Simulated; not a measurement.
# Si2Hf, PBE: a self-consistent calculation at fixed positions

Program: an electronic-structure code (development build), plane waves with its own PAW datasets. The cell is a known structure type with other elements put in, then strained and with its atoms displaced. It was generated, and needn't be a real material.

## Input

Lengths are in Å, energies in eV and positions fractional. Keys for the starting density, mixing and convergence are left out.

```yaml
crystal:
  lattice:
    - [3.686219, -0.112045, 0.016014]
    - [-1.940144, 3.171928, 0.064331]
    - [0.017299, 0.090228, 3.893923]
  atoms:
    - { symbol: Si, position: [0.324156, 0.689003, 0.470723] }
    - { symbol: Si, position: [0.694689, 0.33485, 0.519886] }
    - { symbol: Hf, position: [0.968472, 0.028847, 0.075586] }
kpoints:
  mp_grid: { grid: [6, 6, 5], shift: [0.0, 0.0, 0.5] }
magnetization:
  spin_polarized: false
scf:
  occupations: { method: gaussian, width: 0.2421 }
  lower_state_search: "off"
hamiltonian:
  pseudopotentials: { kind: paw }
  xc: pbe
basis:
  ecutwfc: 420
```

## Result

- Free energy: -16991.0719 eV per cell, -5663.6906 eV per atom (its zero depends on the PAW datasets)
- Energy extrapolated to zero smearing: -16991.0479 eV per cell
- Valence electrons: 34
- k-points at the start of the run: 92
- Spin: not polarised

Electrons near each atom are the smooth valence density's integral over a sphere (radii in Å: Si 1.40, Hf 1.40). The spheres may overlap, only waves up to 11 Å⁻¹ are summed, and the values aren't ionic charges.

| Atom | Electrons |
|---|---|
| Si 1 | 4.58 |
| Si 2 | 4.48 |
| Hf 3 | 24.23 |

Long-wave Fourier components of the smooth valence density, as its integral over the cell times exp(-iG·r), in electrons:

| h k l | d, Å | Re | Im |
|---|---|---|---|
| 0 0 1 | 3.891 | 14.0 | -9.39 |
| 1 -1 0 | 3.257 | 15.1 | 6.82 |
| 0 1 0 | 3.109 | 16.4 | -3.13 |
| 1 0 0 | 3.085 | 16.4 | 3.57 |
| 1 -1 -1 | 2.516 | 10.6 | 11.5 |
| 0 1 1 | 2.486 | 12.6 | -9.26 |
| 1 -1 1 | 2.479 | 15.9 | -1.43 |
| 1 0 1 | 2.456 | 14.6 | -4.12 |
| 1 0 -1 | 2.380 | 11.7 | 8.98 |
| 0 1 -1 | 2.375 | 14.1 | 4.18 |
| 0 0 2 | 1.945 | 6.88 | -9.39 |
| 1 -2 0 | 1.856 | 9.20 | 5.83 |
| 2 -1 0 | 1.840 | 8.92 | 5.93 |
| 1 1 0 | 1.760 | 9.82 | 0.21 |

This state isn't known to be the ground state.
